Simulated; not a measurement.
# Sn6Ti10, r2SCAN: a self-consistent calculation at fixed positions

Program: an electronic-structure code (development build), plane waves with its own PAW datasets. The cell is a slab in vacuum. It was generated, and needn't be a real material.

## Input

Lengths are in Å, energies in eV and positions fractional. Keys for the starting density, mixing and convergence are left out.

```yaml
crystal:
  lattice:
    - [5.539524, 0.0, 0.0]
    - [-0.020883, -8.186232, 0.0]
    - [0.0, 0.0, 23.91365689]
  atoms:
    - { symbol: Sn, position: [0.234418, 0.519478, 0.64057085] }
    - { symbol: Sn, position: [0.737242, 0.101676, 0.64455457] }
    - { symbol: Sn, position: [0.253093, 0.431626, 0.46010354] }
    - { symbol: Sn, position: [0.74763, 0.601883, 0.58135863] }
    - { symbol: Sn, position: [0.251249, 0.001343, 0.57885902] }
    - { symbol: Sn, position: [0.733176, 0.215077, 0.45105148] }
    - { symbol: Ti, position: [0.010866, 0.299145, 0.55778208] }
    - { symbol: Ti, position: [0.51167, 0.308476, 0.36619352] }
    - { symbol: Ti, position: [0.996916, 0.301664, 0.35544543] }
    - { symbol: Ti, position: [0.483059, 0.311729, 0.55787488] }
    - { symbol: Ti, position: [0.262729, 0.697219, 0.52090056] }
    - { symbol: Ti, position: [0.784701, 0.955846, 0.52671391] }
    - { symbol: Ti, position: [0.241924, 0.039576, 0.45941118] }
    - { symbol: Ti, position: [0.744507, 0.925144, 0.39499834] }
    - { symbol: Ti, position: [0.254789, 0.686339, 0.39301075] }
    - { symbol: Ti, position: [0.764215, 0.576179, 0.46912533] }
kpoints:
  mp_grid: { grid: [3, 3, 1], shift: [0.5, 0.5, 0.0] }
magnetization:
  spin_polarized: false
scf:
  occupations: { method: fermi_dirac }
  lower_state_search: "off"
hamiltonian:
  pseudopotentials: { kind: paw }
  xc: r2scan
efield:
  axis: 3
  dipole_correction: true
basis:
  ecutwfc: 500
```

## Result

- Free energy: -61266.0136 eV per cell, -3829.1259 eV per atom (its zero depends on the PAW datasets)
- Energy extrapolated to zero smearing: -61265.5722 eV per cell
- Valence electrons: 204
- k-points at the start of the run: 5
- Spin: not polarised

Electrons near each atom are the smooth valence density's integral over a sphere (radii in Å: Sn 1.40, Ti 1.40). The spheres may overlap, only waves up to 11 Å⁻¹ are summed, and the values aren't ionic charges.

| Atom | Electrons |
|---|---|
| Sn 1 | 12.14 |
| Sn 2 | 12.11 |
| Sn 3 | 12.57 |
| Sn 4 | 12.30 |
| Sn 5 | 12.36 |
| Sn 6 | 12.59 |
| Ti 7 | 10.80 |
| Ti 8 | 10.75 |
| Ti 9 | 10.58 |
| Ti 10 | 10.81 |
| Ti 11 | 10.64 |
| Ti 12 | 10.57 |
| Ti 13 | 10.50 |
| Ti 14 | 10.45 |
| Ti 15 | 10.49 |
| Ti 16 | 10.58 |

Long-wave Fourier components of the smooth valence density, as its integral over the cell times exp(-iG·r), in electrons:

| h k l | d, Å | Re | Im |
|---|---|---|---|
| 0 0 1 | 23.914 | -171 | 1.21 |
| 0 0 2 | 11.957 | 92.7 | -1.72 |
| 0 1 0 | 8.186 | -10.3 | -26.9 |
| 0 0 3 | 7.971 | -14.9 | 2.07 |
| 0 1 1 | 7.745 | 3.11 | 20.7 |
| 0 1 -1 | 7.745 | 12.5 | 17.7 |
| 0 1 2 | 6.755 | 2.89 | -3.89 |
| 0 1 -2 | 6.755 | -7.44 | -1.03 |
| 0 0 4 | 5.978 | -26.5 | -3.49 |
| 0 1 3 | 5.711 | -3.25 | -10.2 |
| 0 1 -3 | 5.711 | -0.67 | -10.2 |
| 1 0 0 | 5.540 | 0.61 | -1.14 |
| 1 0 1 | 5.397 | 0.33 | 2.12 |
| 1 0 -1 | 5.397 | -0.87 | 1.23 |

This state isn't known to be the ground state.
